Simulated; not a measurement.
# Cm2O4, r2SCAN: a self-consistent calculation at fixed positions

Program: an electronic-structure code (development build), plane waves with its own PAW datasets. The cell is a known structure type with other elements put in, at an estimated volume. It was generated, and needn't be a real material.

## Input

Lengths are in Å, energies in eV and positions fractional. Keys for the starting density, mixing and convergence are left out.

```yaml
crystal:
  lattice:
    - [2.69015092, 2.69015092, 0.0]
    - [-2.69015092, 2.69015092, 0.0]
    - [0.0, 0.0, 5.38030183]
  atoms:
    - { symbol: Cm, position: [0.0, 0.0, 0.0], spin: 6.0 }
    - { symbol: Cm, position: [0.5, 0.5, 0.5], spin: 6.0 }
    - { symbol: O, position: [0.5, 0.0, 0.25] }
    - { symbol: O, position: [0.0, 0.5, 0.75] }
    - { symbol: O, position: [0.5, 0.0, 0.75] }
    - { symbol: O, position: [0.0, 0.5, 0.25] }
kpoints:
  mp_grid: { grid: [5, 5, 4], shift: [0.0, 0.0, 0.0] }
magnetization:
  spin_polarized: true
scf:
  occupations: { method: fermi_dirac }
hamiltonian:
  pseudopotentials: { kind: paw }
  xc: r2scan
basis:
  ecutwfc: 500
```

## Result

- Free energy: -34680.9185 eV per cell, -5780.1531 eV per atom (its zero depends on the PAW datasets)
- Energy extrapolated to zero smearing: -34680.8596 eV per cell
- Valence electrons: 60
- k-points at the start of the run: 18
- Spin: collinear
- Total spin moment of the cell: about 12.0 μB

Electrons near each atom are the smooth valence density's integral over a sphere (radii in Å: Cm 1.40, O 0.95). The spheres may overlap, only waves up to 11 Å⁻¹ are summed, and the values aren't ionic charges. The spin moments are the program's own, from other spheres that don't overlap.

| Atom | Electrons | Spin moment, μB |
|---|---|---|
| Cm 1 | 15.43 | 5.90 |
| Cm 2 | 15.43 | 5.90 |
| O 3 | 5.72 | -0.18 |
| O 4 | 5.72 | -0.18 |
| O 5 | 5.72 | -0.18 |
| O 6 | 5.72 | -0.18 |

Long-wave Fourier components of the smooth valence density, as its integral over the cell times exp(-iG·r), in electrons:

| h k l | d, Å | Re | Im |
|---|---|---|---|
| 0 1 1 | 3.106 | 19.8 | 0.00 |
| 0 1 -1 | 3.106 | 19.8 | 0.00 |
| 1 0 1 | 3.106 | 19.8 | 0.00 |
| 1 0 -1 | 3.106 | 19.8 | 0.00 |
| 1 1 0 | 2.690 | 0.04 | 0.00 |
| 1 -1 0 | 2.690 | 0.04 | 0.00 |
| 0 0 2 | 2.690 | 0.04 | 0.00 |
| 0 2 0 | 1.902 | 21.1 | 0.00 |
| 2 0 0 | 1.902 | 21.1 | 0.00 |
| 1 1 2 | 1.902 | 21.1 | 0.00 |
| 1 1 -2 | 1.902 | 21.1 | 0.00 |
| 1 -1 2 | 1.902 | 21.1 | 0.00 |
| 1 -1 -2 | 1.902 | 21.1 | 0.00 |
| 1 2 1 | 1.622 | 6.73 | 0.00 |

This state isn't known to be the ground state. An open f shell has many self-consistent states, and a run often ends in a higher one.
